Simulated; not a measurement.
# Te2O4Ho4, PBE +U: a self-consistent calculation at fixed positions

Program: an electronic-structure code (development build), plane waves with its own PAW datasets. The cell is a known structure type with other elements put in, at an estimated volume. It was generated, and needn't be a real material.

## Input

Lengths are in Å, energies in eV and positions fractional. Keys for the starting density, mixing and convergence are left out.

```yaml
crystal:
  lattice:
    - [1.93594614, 3.35316087, 0.0]
    - [-1.93594614, 3.35316087, 6.85204007]
    - [3.87189228, 0.0, 6.85204007]
  atoms:
    - { symbol: Te, position: [0.0, 0.0, 0.0], spin: 0.0 }
    - { symbol: Te, position: [0.5, 0.5, 0.5], spin: 0.0 }
    - { symbol: O, position: [0.19, 0.4767, 0.1433], spin: 0.0 }
    - { symbol: O, position: [0.69, 0.9767, 0.6433], spin: 0.0 }
    - { symbol: O, position: [0.31, 0.0233, 0.3567], spin: 0.0 }
    - { symbol: O, position: [0.81, 0.5233, 0.8567], spin: 0.0 }
    - { symbol: Ho, position: [0.355, 0.3117, 0.9783], spin: 4.0 }
    - { symbol: Ho, position: [0.855, 0.8117, 0.4783], spin: -4.0 }
    - { symbol: Ho, position: [0.145, 0.1883, 0.5217], spin: 4.0 }
    - { symbol: Ho, position: [0.645, 0.6883, 0.0217], spin: -4.0 }
kpoints:
  mp_grid: { grid: [5, 3, 3], shift: [0.0, 0.0, 0.0] }
magnetization:
  spin_polarized: true
scf:
  occupations: { method: fermi_dirac }
hamiltonian:
  pseudopotentials: { kind: paw }
  xc: pbe
  hubbard:
    projectors: all-electron-ortho-atomic
    sites: [{ species: Ho, l: f, u_eff: 6.51 }]
basis:
  ecutwfc: 420
```

## Result

- Free energy: -61521.6823 eV per cell, -6152.1682 eV per atom (its zero depends on the PAW datasets)
- Energy extrapolated to zero smearing: -61521.6822 eV per cell
- Valence electrons: 140
- k-points at the start of the run: 23
- Spin: collinear
- Total spin moment of the cell: about 0.0 μB

Electrons near each atom are the smooth valence density's integral over a sphere (radii in Å: Te 1.40, O 0.95, Ho 1.40). The spheres may overlap, only waves up to 11 Å⁻¹ are summed, and the values aren't ionic charges. The spin moments are the program's own, from other spheres that don't overlap.

| Atom | Electrons | Spin moment, μB |
|---|---|---|
| Te 1 | 14.46 | 0.00 |
| Te 2 | 14.46 | 0.00 |
| O 3 | 5.70 | 0.00 |
| O 4 | 5.70 | 0.00 |
| O 5 | 5.70 | 0.00 |
| O 6 | 5.70 | 0.00 |
| Ho 7 | 18.91 | 3.94 |
| Ho 8 | 18.91 | -3.94 |
| Ho 9 | 18.91 | 3.94 |
| Ho 10 | 18.91 | -3.94 |

Long-wave Fourier components of the smooth valence density, as its integral over the cell times exp(-iG·r), in electrons:

| h k l | d, Å | Re | Im |
|---|---|---|---|
| 0 1 1 | 6.852 | -6.81 | 0.00 |
| 0 2 2 | 3.426 | -28.8 | 0.00 |
| 1 0 1 | 3.353 | -17.9 | 0.00 |
| 1 1 0 | 3.353 | -17.9 | 0.00 |
| 0 1 -1 | 3.353 | -18.0 | 0.00 |
| 1 0 -1 | 3.012 | -1.85 | 0.00 |
| 1 -1 0 | 3.012 | 66.7 | 0.00 |
| 1 1 2 | 3.012 | -1.85 | 0.00 |
| 1 2 1 | 3.012 | 66.7 | 0.00 |
| 0 0 2 | 3.012 | 66.7 | 0.00 |
| 0 2 0 | 3.012 | -1.82 | 0.00 |
| 1 -1 -2 | 2.396 | 39.8 | 0.00 |
| 1 -2 -1 | 2.396 | 28.5 | 0.00 |
| 1 2 3 | 2.396 | 39.8 | 0.00 |

This state isn't known to be the ground state. An open f shell has many self-consistent states, and a run often ends in a higher one.
